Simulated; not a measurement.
# NdSi2Ga2, PBE: a self-consistent calculation at fixed positions

Program: an electronic-structure code (development build), plane waves with its own PAW datasets. The cell is a known structure type with other elements put in, then strained and with its atoms displaced. It was generated, and needn't be a real material.

## Input

Lengths are in Å, energies in eV and positions fractional. Keys for the starting density, mixing and convergence are left out.

```yaml
crystal:
  lattice:
    - [0.102446, 4.45056, 0.147681]
    - [4.277259, 0.102446, -0.103988]
    - [2.311152, 2.104237, -5.126406]
  atoms:
    - { symbol: Nd, position: [0.98346, 0.991443, 0.022037] }
    - { symbol: Si, position: [0.359736, 0.325309, 0.255836] }
    - { symbol: Si, position: [0.609276, 0.592388, 0.765872] }
    - { symbol: Ga, position: [0.825947, 0.266807, 0.496159] }
    - { symbol: Ga, position: [0.209007, 0.767255, 0.512013] }
kpoints:
  mp_grid: { grid: [4, 5, 4], shift: [0.5, 0.5, 0.5] }
magnetization:
  spin_polarized: false
scf:
  occupations: { method: fermi_dirac }
  lower_state_search: "off"
hamiltonian:
  pseudopotentials: { kind: paw }
  xc: pbe
basis:
  ecutwfc: 420
```

## Result

- Free energy: -16167.7412 eV per cell, -3233.5482 eV per atom (its zero depends on the PAW datasets)
- Energy extrapolated to zero smearing: -16167.4332 eV per cell
- Valence electrons: 48
- k-points at the start of the run: 40
- Spin: not polarised

Electrons near each atom are the smooth valence density's integral over a sphere (radii in Å: Nd 1.40, Si 1.40, Ga 1.40). The spheres may overlap, only waves up to 11 Å⁻¹ are summed, and the values aren't ionic charges.

| Atom | Electrons |
|---|---|
| Nd 1 | 11.53 |
| Si 2 | 3.53 |
| Si 3 | 3.36 |
| Ga 4 | 12.26 |
| Ga 5 | 12.30 |

Long-wave Fourier components of the smooth valence density, as its integral over the cell times exp(-iG·r), in electrons:

| h k l | d, Å | Re | Im |
|---|---|---|---|
| 0 0 1 | 5.135 | -12.0 | -0.90 |
| 1 0 0 | 4.180 | 13.7 | -0.18 |
| 0 1 1 | 4.015 | 4.73 | -1.19 |
| 1 0 1 | 3.977 | -0.56 | 0.50 |
| 0 1 0 | 3.874 | 6.14 | -0.23 |
| 1 1 1 | 3.156 | -7.92 | 5.14 |
| 1 -1 0 | 3.004 | -8.37 | 0.02 |
| 1 0 -1 | 2.805 | -0.02 | 2.27 |
| 0 1 2 | 2.739 | 8.36 | -1.44 |
| 1 1 0 | 2.703 | 21.1 | -2.61 |
| 1 -1 -1 | 2.690 | 21.2 | 1.43 |
| 1 1 2 | 2.675 | 21.5 | -5.01 |
| 1 0 2 | 2.626 | 10.5 | -1.68 |
| 0 1 -1 | 2.608 | 6.92 | 1.26 |

This state isn't known to be the ground state.
